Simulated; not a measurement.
# CBH3, B3LYP: a self-consistent calculation at fixed positions

Program: an electronic-structure code (development build), plane waves with its own PAW datasets. The system is an isolated atom, molecule or cluster in a periodic box.

## Input

Lengths are in Å, energies in eV and positions fractional. Keys for the starting density, mixing and convergence are left out.

```yaml
crystal:
  lattice:
    - [10.664655, 0.0, 0.0]
    - [0.0, 11.572059, 0.0]
    - [0.0, 0.0, 10.603463]
  atoms:
    - { symbol: C, position: [0.49042836, 0.442473553, 0.446684285] }
    - { symbol: B, position: [0.456711971, 0.539181194, 0.519894003] }
    - { symbol: H, position: [0.416683338, 0.384009798, 0.419087999] }
    - { symbol: H, position: [0.583316662, 0.428188339, 0.427585295] }
    - { symbol: H, position: [0.430328547, 0.615990202, 0.580912001] }
kpoints:
  mp_grid: { grid: [1, 1, 1], shift: [0, 0, 0] }
magnetization:
  spin_polarized: false
scf:
  occupations: { method: fermi_dirac }
hamiltonian:
  pseudopotentials: { kind: paw }
  xc: b3lyp
basis:
  ecutwfc: 420
```

## Result

- Free energy: -455.4991 eV per cell, -91.0998 eV per atom (its zero depends on the PAW datasets)
- Valence electrons: 10
- k-points at the start of the run: 1
- Spin: not polarised

Electrons near each atom are the smooth valence density's integral over a sphere (radii in Å: C 1.06, B 1.15, H 0.66). The spheres may overlap, only waves up to 11 Å⁻¹ are summed, and the values aren't ionic charges.

| Atom | Electrons |
|---|---|
| C 1 | 4.50 |
| B 2 | 3.23 |
| H 3 | 0.86 |
| H 4 | 0.93 |
| H 5 | 0.82 |

Long-wave Fourier components of the smooth valence density, as its integral over the cell times exp(-iG·r), in electrons:

| h k l | d, Å | Re | Im |
|---|---|---|---|
| 0 1 0 | 11.572 | -8.68 | -1.16 |
| 1 0 0 | 10.665 | -9.14 | -1.38 |
| 0 0 1 | 10.604 | -8.89 | -1.38 |
| 1 1 0 | 7.842 | 8.22 | 2.19 |
| 1 -1 0 | 7.842 | 7.69 | 0.04 |
| 0 1 1 | 7.818 | 6.54 | 2.25 |
| 0 1 -1 | 7.818 | 8.95 | -0.22 |
| 1 0 1 | 7.519 | 8.31 | 2.49 |
| 1 0 -1 | 7.519 | 7.98 | -0.05 |
| 1 1 1 | 6.305 | -6.41 | -2.87 |
| 1 1 -1 | 6.305 | -8.29 | -1.01 |
| 1 -1 1 | 6.305 | -8.10 | -1.40 |
| 1 -1 -1 | 6.305 | -5.65 | 1.32 |
| 0 2 0 | 5.786 | 5.48 | 1.95 |

This state isn't known to be the ground state.
